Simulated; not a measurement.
# Na2O4Co2, r2SCAN: a self-consistent calculation at fixed positions

Program: an electronic-structure code (development build), plane waves with its own PAW datasets. The cell is a known structure type with other elements put in, at an estimated volume. It was generated, and needn't be a real material.

## Input

Lengths are in Å, energies in eV and positions fractional. Keys for the starting density, mixing and convergence are left out.

```yaml
crystal:
  lattice:
    - [1.544962, 2.675956, 0.0]
    - [-1.544963, 0.891988, 5.16384]
    - [3.089925, -1.783968, 5.16384]
  atoms:
    - { symbol: Na, position: [0.0, 0.0, 0.0], spin: 0.0 }
    - { symbol: Na, position: [0.5, 0.5, 0.5], spin: 0.0 }
    - { symbol: O, position: [0.0, 0.468, 0.234], spin: 0.0 }
    - { symbol: O, position: [0.5, 0.968, 0.734], spin: 0.0 }
    - { symbol: O, position: [0.0, 0.532, 0.766], spin: 0.0 }
    - { symbol: O, position: [0.5, 0.032, 0.266], spin: 0.0 }
    - { symbol: Co, position: [0.0, 0.0, 0.5], spin: 3.0 }
    - { symbol: Co, position: [0.5, 0.5, 0.0], spin: -3.0 }
kpoints:
  mp_grid: { grid: [6, 4, 4], shift: [0.0, 0.0, 0.5] }
magnetization:
  spin_polarized: true
scf:
  occupations: { method: gaussian, width: 0.0275 }
hamiltonian:
  pseudopotentials: { kind: paw }
  xc: r2scan
basis:
  ecutwfc: 500
```

## Result

- Free energy: -15515.7698 eV per cell, -1939.4712 eV per atom (its zero depends on the PAW datasets)
- Energy extrapolated to zero smearing: -15515.7698 eV per cell
- Valence electrons: 76
- k-points at the start of the run: 48 (the crystal's symmetry wasn't imposed)
- Spin: collinear, with every site's spin moment under 0.01 μB

Electrons near each atom are the smooth valence density's integral over a sphere (radii in Å: Na 1.40, O 0.95, Co 1.39). The spheres may overlap, only waves up to 11 Å⁻¹ are summed, and the values aren't ionic charges.

| Atom | Electrons |
|---|---|
| Na 1 | 8.55 |
| Na 2 | 8.55 |
| O 3 | 5.65 |
| O 4 | 5.65 |
| O 5 | 5.65 |
| O 6 | 5.65 |
| Co 7 | 16.72 |
| Co 8 | 16.72 |

Long-wave Fourier components of the smooth valence density, as its integral over the cell times exp(-iG·r), in electrons:

| h k l | d, Å | Re | Im |
|---|---|---|---|
| 0 1 1 | 5.164 | -20.7 | 0.00 |
| 1 0 -1 | 2.637 | -8.94 | 0.00 |
| 0 1 -1 | 2.637 | -8.96 | 0.00 |
| 1 0 1 | 2.637 | -8.96 | 0.00 |
| 0 2 2 | 2.582 | 22.1 | 0.00 |
| 1 1 0 | 2.529 | 19.5 | 0.00 |
| 0 0 2 | 2.529 | 19.5 | 0.00 |
| 1 -1 0 | 2.529 | 19.5 | 0.00 |
| 1 -1 -2 | 2.202 | 44.5 | 0.00 |
| 0 2 0 | 2.202 | 44.6 | 0.00 |
| 1 1 2 | 2.201 | 44.6 | 0.00 |
| 1 2 1 | 2.025 | -2.74 | 0.00 |
| 0 1 3 | 2.025 | -2.77 | 0.00 |
| 1 -2 -1 | 2.025 | -2.77 | 0.00 |

This state isn't known to be the ground state.
